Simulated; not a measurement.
# GaP, a composed functional: a self-consistent calculation at fixed positions

Program: an electronic-structure code (development build), plane waves with its own PAW datasets. The cell is strained, with displaced atoms. It was generated, and needn't be a real material.

## Input

Lengths are in Å, energies in eV and positions fractional. Keys for the starting density, mixing and convergence are left out.

```yaml
crystal:
  lattice:
    - [0.00373, 2.689373, 2.688086]
    - [2.68811, 0.001245, 2.690571]
    - [2.685865, 2.689614, 0.00349]
  atoms:
    - { symbol: Ga, position: [0.920554, 0.87404, 0.102097] }
    - { symbol: P, position: [0.250128, 0.260334, 0.349586] }
kpoints:
  mp_grid: { grid: [6, 6, 6], shift: [0.0, 0.5, 0.0] }
magnetization:
  spin_polarized: false
scf:
  occupations: { method: methfessel_paxton, width: 0.019 }
  lower_state_search: "off"
hamiltonian:
  pseudopotentials: { kind: paw }
  xc: { exchange: slater, correlation: lda }
basis:
  ecutwfc: 420
```

## Result

- Free energy: -4432.2630 eV per cell, -2216.1315 eV per atom (its zero depends on the PAW datasets)
- Energy extrapolated to zero smearing: -4432.2630 eV per cell
- Valence electrons: 18
- k-points at the start of the run: 108
- Spin: not polarised

Electrons near each atom are the smooth valence density's integral over a sphere (radii in Å: Ga 1.40, P 1.39). The spheres may overlap, only waves up to 11 Å⁻¹ are summed, and the values aren't ionic charges.

| Atom | Electrons |
|---|---|
| Ga 1 | 12.61 |
| P 2 | 4.97 |

Long-wave Fourier components of the smooth valence density, as its integral over the cell times exp(-iG·r), in electrons:

| h k l | d, Å | Re | Im |
|---|---|---|---|
| 1 1 1 | 3.106 | 8.55 | 7.05 |
| 0 1 0 | 3.104 | 6.34 | 4.54 |
| 0 0 1 | 3.101 | 6.23 | -7.13 |
| 1 0 0 | 3.100 | 8.12 | 2.40 |
| 1 0 1 | 2.689 | 7.30 | -0.41 |
| 1 1 0 | 2.688 | 0.98 | 8.29 |
| 0 1 1 | 2.685 | 7.36 | 2.16 |
| 1 2 1 | 1.902 | 1.01 | 6.54 |
| 2 1 1 | 1.901 | 2.91 | 6.02 |
| 1 1 2 | 1.901 | 6.79 | -0.15 |
| 0 1 -1 | 1.901 | 1.03 | 6.62 |
| 1 -1 0 | 1.899 | 6.39 | -1.88 |
| 1 0 -1 | 1.897 | 2.90 | 6.14 |
| 2 1 2 | 1.622 | 5.16 | 2.91 |

This state isn't known to be the ground state.
